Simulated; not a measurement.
# Si8Na8, PBE: a self-consistent calculation at fixed positions

Program: an electronic-structure code (development build), plane waves with its own PAW datasets. The cell is strained, with displaced atoms. It was generated, and needn't be a real material.

## Input

Lengths are in Å, energies in eV and positions fractional. Keys for the starting density, mixing and convergence are left out.

```yaml
crystal:
  lattice:
    - [0.038757, 6.684264, 0.018207]
    - [6.13647, -3.306148, -0.007675]
    - [-0.688736, 3.310896, -9.944936]
  atoms:
    - { symbol: Si, position: [0.335316, 0.945342, 0.810979] }
    - { symbol: Si, position: [0.232294, 0.535258, 0.681853] }
    - { symbol: Si, position: [0.623184, 0.045357, 0.193286] }
    - { symbol: Si, position: [0.730303, 0.403336, 0.331855] }
    - { symbol: Si, position: [0.148923, 0.823336, 0.610035] }
    - { symbol: Si, position: [0.957327, 0.640196, 0.83881] }
    - { symbol: Si, position: [0.839262, 0.166765, 0.349286] }
    - { symbol: Si, position: [0.093871, 0.382769, 0.148374] }
    - { symbol: Na, position: [0.715497, 0.374183, 0.644882] }
    - { symbol: Na, position: [0.960186, 0.140938, 0.884155] }
    - { symbol: Na, position: [0.314219, 0.65848, 0.35617] }
    - { symbol: Na, position: [0.024294, 0.824048, 0.126669] }
    - { symbol: Na, position: [0.45728, 0.678267, 0.97111] }
    - { symbol: Na, position: [0.674046, 0.77335, 0.556749] }
    - { symbol: Na, position: [0.505851, 0.289698, 0.036966] }
    - { symbol: Na, position: [0.29036, 0.185123, 0.462917] }
kpoints:
  mp_grid: { grid: [3, 3, 2], shift: [0.5, 0.0, 0.5] }
magnetization:
  spin_polarized: false
scf:
  occupations: { method: fermi_dirac }
  lower_state_search: "off"
hamiltonian:
  pseudopotentials: { kind: paw }
  xc: pbe
basis:
  ecutwfc: 420
```

## Result

- Free energy: -16976.0289 eV per cell, -1061.0018 eV per atom (its zero depends on the PAW datasets)
- Energy extrapolated to zero smearing: -16976.0220 eV per cell
- Valence electrons: 104
- k-points at the start of the run: 9
- Spin: not polarised

Electrons near each atom are the smooth valence density's integral over a sphere (radii in Å: Si 1.40, Na 1.40). The spheres may overlap, only waves up to 11 Å⁻¹ are summed, and the values aren't ionic charges.

| Atom | Electrons |
|---|---|
| Si 1 | 3.14 |
| Si 2 | 3.19 |
| Si 3 | 3.23 |
| Si 4 | 3.40 |
| Si 5 | 3.12 |
| Si 6 | 3.31 |
| Si 7 | 3.53 |
| Si 8 | 3.11 |
| Na 9 | 8.26 |
| Na 10 | 8.21 |
| Na 11 | 8.29 |
| Na 12 | 8.19 |
| Na 13 | 8.26 |
| Na 14 | 8.28 |
| Na 15 | 8.25 |
| Na 16 | 8.30 |

Long-wave Fourier components of the smooth valence density, as the integral over the cell of the density times exp(-iG·r), in electrons:

| h k l | d, Å | Re | Im |
|---|---|---|---|
| 0 0 1 | 9.954 | 0.73 | -0.17 |
| 0 1 0 | 6.140 | -3.50 | 1.53 |
| 1 0 0 | 5.716 | -5.74 | -2.38 |
| 1 -1 1 | 5.651 | 1.28 | 2.97 |
| 1 0 1 | 5.596 | -3.39 | 0.49 |
| 1 -1 0 | 5.563 | 1.52 | -0.76 |
| 0 1 -1 | 5.400 | 2.25 | 0.52 |
| 0 1 1 | 5.067 | 4.34 | -2.31 |
| 0 0 2 | 4.977 | 15.0 | -2.24 |
| 1 0 -1 | 4.497 | 12.1 | -2.41 |
| 1 -1 2 | 4.450 | -2.59 | -1.65 |
| 1 0 2 | 4.326 | -2.70 | -2.79 |
| 1 -1 -1 | 4.323 | 0.90 | -0.44 |
| 0 1 -2 | 4.008 | -2.96 | -4.04 |

This state isn't known to be the ground state.
